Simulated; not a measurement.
# GdGa2Co3, r2SCAN: a self-consistent calculation at fixed positions

Program: an electronic-structure code (development build), plane waves with its own PAW datasets. The cell is a known structure type with other elements put in, then strained and with its atoms displaced. It was generated, and needn't be a real material.

## Input

Lengths are in Å, energies in eV and positions fractional. Keys for the starting density, mixing and convergence are left out.

```yaml
crystal:
  lattice:
    - [2.783054, 4.844419, -0.067493]
    - [-2.721706, 4.809, -0.084546]
    - [0.010214, -0.052574, 3.29609]
  atoms:
    - { symbol: Gd, position: [0.021333, 0.983279, 0.983537] }
    - { symbol: Ga, position: [0.34249, 0.294834, 0.995883] }
    - { symbol: Ga, position: [0.689658, 0.661716, 0.962045] }
    - { symbol: Co, position: [0.514798, 0.486657, 0.495873] }
    - { symbol: Co, position: [0.484917, 0.001947, 0.554881] }
    - { symbol: Co, position: [0.999953, 0.514542, 0.51445] }
kpoints:
  mp_grid: { grid: [4, 4, 6], shift: [0.0, 0.5, 0.0] }
magnetization:
  spin_polarized: false
scf:
  occupations: { method: fermi_dirac }
  lower_state_search: standard
hamiltonian:
  pseudopotentials: { kind: paw }
  xc: r2scan
basis:
  ecutwfc: 500
```

## Result

- Free energy: -32312.6676 eV per cell, -5385.4446 eV per atom (its zero depends on the PAW datasets)
- Energy extrapolated to zero smearing: -32312.5282 eV per cell
- Valence electrons: 95
- k-points at the start of the run: 48
- Spin: not polarised

Electrons near each atom are the smooth valence density's integral over a sphere (radii in Å: Gd 1.40, Ga 1.40, Co 1.39). The spheres may overlap, only waves up to 11 Å⁻¹ are summed, and the values aren't ionic charges.

| Atom | Electrons |
|---|---|
| Gd 1 | 15.85 |
| Ga 2 | 13.04 |
| Ga 3 | 13.02 |
| Co 4 | 16.81 |
| Co 5 | 17.35 |
| Co 6 | 17.07 |

Long-wave Fourier components of the smooth valence density, as its integral over the cell times exp(-iG·r), in electrons:

| h k l | d, Å | Re | Im |
|---|---|---|---|
| 1 1 0 | 4.825 | -14.6 | -0.92 |
| 1 0 0 | 4.808 | -11.1 | -0.89 |
| 0 1 0 | 4.755 | -9.76 | 0.19 |
| 0 0 1 | 3.295 | -8.76 | 9.12 |
| 2 1 0 | 2.793 | 14.5 | 1.75 |
| 1 1 -1 | 2.762 | 8.55 | 5.40 |
| 1 2 0 | 2.761 | 14.0 | -0.29 |
| 1 -1 0 | 2.752 | 14.0 | -10.9 |
| 0 1 -1 | 2.736 | 17.0 | -3.28 |
| 1 0 -1 | 2.731 | 14.1 | 1.82 |
| 1 0 1 | 2.705 | 11.7 | -3.31 |
| 0 1 1 | 2.682 | 13.4 | 3.03 |
| 1 1 1 | 2.682 | 11.8 | -6.32 |
| 2 2 0 | 2.412 | 37.8 | -1.14 |

This state isn't known to be the ground state.
